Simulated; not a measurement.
# V2Cu4Se8Na2, a composed functional: a self-consistent calculation at fixed positions

Program: an electronic-structure code (development build), plane waves with its own PAW datasets. The cell is a known structure type with other elements put in, at an estimated volume. It was generated, and needn't be a real material.

## Input

Lengths are in Å, energies in eV and positions fractional. Keys for the starting density, mixing and convergence are left out.

```yaml
crystal:
  lattice:
    - [-7.396493, 0.0, 0.0]
    - [0.0, 0.0, 5.430352]
    - [0.0, 9.017802, 2.715176]
  atoms:
    - { symbol: V, position: [0.75, 0.8595, 0.781] }
    - { symbol: V, position: [0.25, 0.6405, 0.219] }
    - { symbol: Cu, position: [0.75, 0.35993, 0.78214] }
    - { symbol: Cu, position: [0.25, 0.14207, 0.21786] }
    - { symbol: Cu, position: [0.5, 0.72943, 0.0] }
    - { symbol: Cu, position: [0.0, 0.72943, 0.0] }
    - { symbol: Se, position: [0.75, 0.99906, 0.99034] }
    - { symbol: Se, position: [0.25, 0.9894, 0.00966] }
    - { symbol: Se, position: [0.49807, 0.62325, 0.77642] }
    - { symbol: Se, position: [0.50193, 0.39967, 0.22358] }
    - { symbol: Se, position: [0.00193, 0.62325, 0.77642] }
    - { symbol: Se, position: [0.99807, 0.39967, 0.22358] }
    - { symbol: Se, position: [0.75, 0.19442, 0.57836] }
    - { symbol: Se, position: [0.25, 0.77278, 0.42164] }
    - { symbol: Na, position: [0.75, 0.80635, 0.3683] }
    - { symbol: Na, position: [0.25, 0.17465, 0.6317] }
kpoints:
  mp_grid: { grid: [3, 4, 2], shift: [0.0, 0.0, 0.5] }
magnetization:
  spin_polarized: false
scf:
  occupations: { method: fermi_dirac, width: 0.0624 }
  lower_state_search: "off"
hamiltonian:
  pseudopotentials: { kind: paw }
  xc:
    exchange: { pbe: { weight: 1.0, kappa: 0.499, mu: 0.2668 } }
    correlation: pbe
basis:
  ecutwfc: 420
```

## Result

- Free energy: -79240.1215 eV per cell, -4952.5076 eV per atom (its zero depends on the PAW datasets)
- Energy extrapolated to zero smearing: -79240.1212 eV per cell
- Valence electrons: 248
- k-points at the start of the run: 8
- Spin: not polarised

Electrons near each atom are the smooth valence density's integral over a sphere (radii in Å: V 1.40, Cu 1.40, Se 1.40, Na 1.40). The spheres may overlap, only waves up to 11 Å⁻¹ are summed, and the values aren't ionic charges.

| Atom | Electrons |
|---|---|
| V 1 | 12.83 |
| V 2 | 12.83 |
| Cu 3 | 18.92 |
| Cu 4 | 18.92 |
| Cu 5 | 18.97 |
| Cu 6 | 18.97 |
| Se 7 | 15.30 |
| Se 8 | 15.30 |
| Se 9 | 15.22 |
| Se 10 | 15.22 |
| Se 11 | 15.22 |
| Se 12 | 15.22 |
| Se 13 | 15.17 |
| Se 14 | 15.17 |
| Na 15 | 8.09 |
| Na 16 | 8.09 |

Long-wave Fourier components of the smooth valence density, as its integral over the cell times exp(-iG·r), in electrons:

| h k l | d, Å | Re | Im |
|---|---|---|---|
| 0 0 1 | 9.018 | 50.9 | 0.00 |
| 1 0 1 | 5.719 | -59.1 | 0.00 |
| 1 0 -1 | 5.719 | 59.1 | 0.00 |
| 0 1 0 | 5.200 | -6.26 | 29.5 |
| 0 1 1 | 5.200 | -6.26 | 29.5 |
| 0 0 2 | 4.509 | -26.9 | 0.00 |
| 1 1 0 | 4.254 | 12.7 | -6.08 |
| 1 1 1 | 4.254 | -12.7 | 6.08 |
| 1 -1 0 | 4.254 | -12.7 | -6.08 |
| 1 -1 -1 | 4.254 | 12.7 | 6.08 |
| 0 1 2 | 4.030 | 16.4 | 34.1 |
| 0 1 -1 | 4.030 | 16.4 | 34.1 |
| 1 0 2 | 3.850 | -16.2 | 0.00 |
| 1 0 -2 | 3.850 | 16.2 | 0.00 |

This state isn't known to be the ground state.
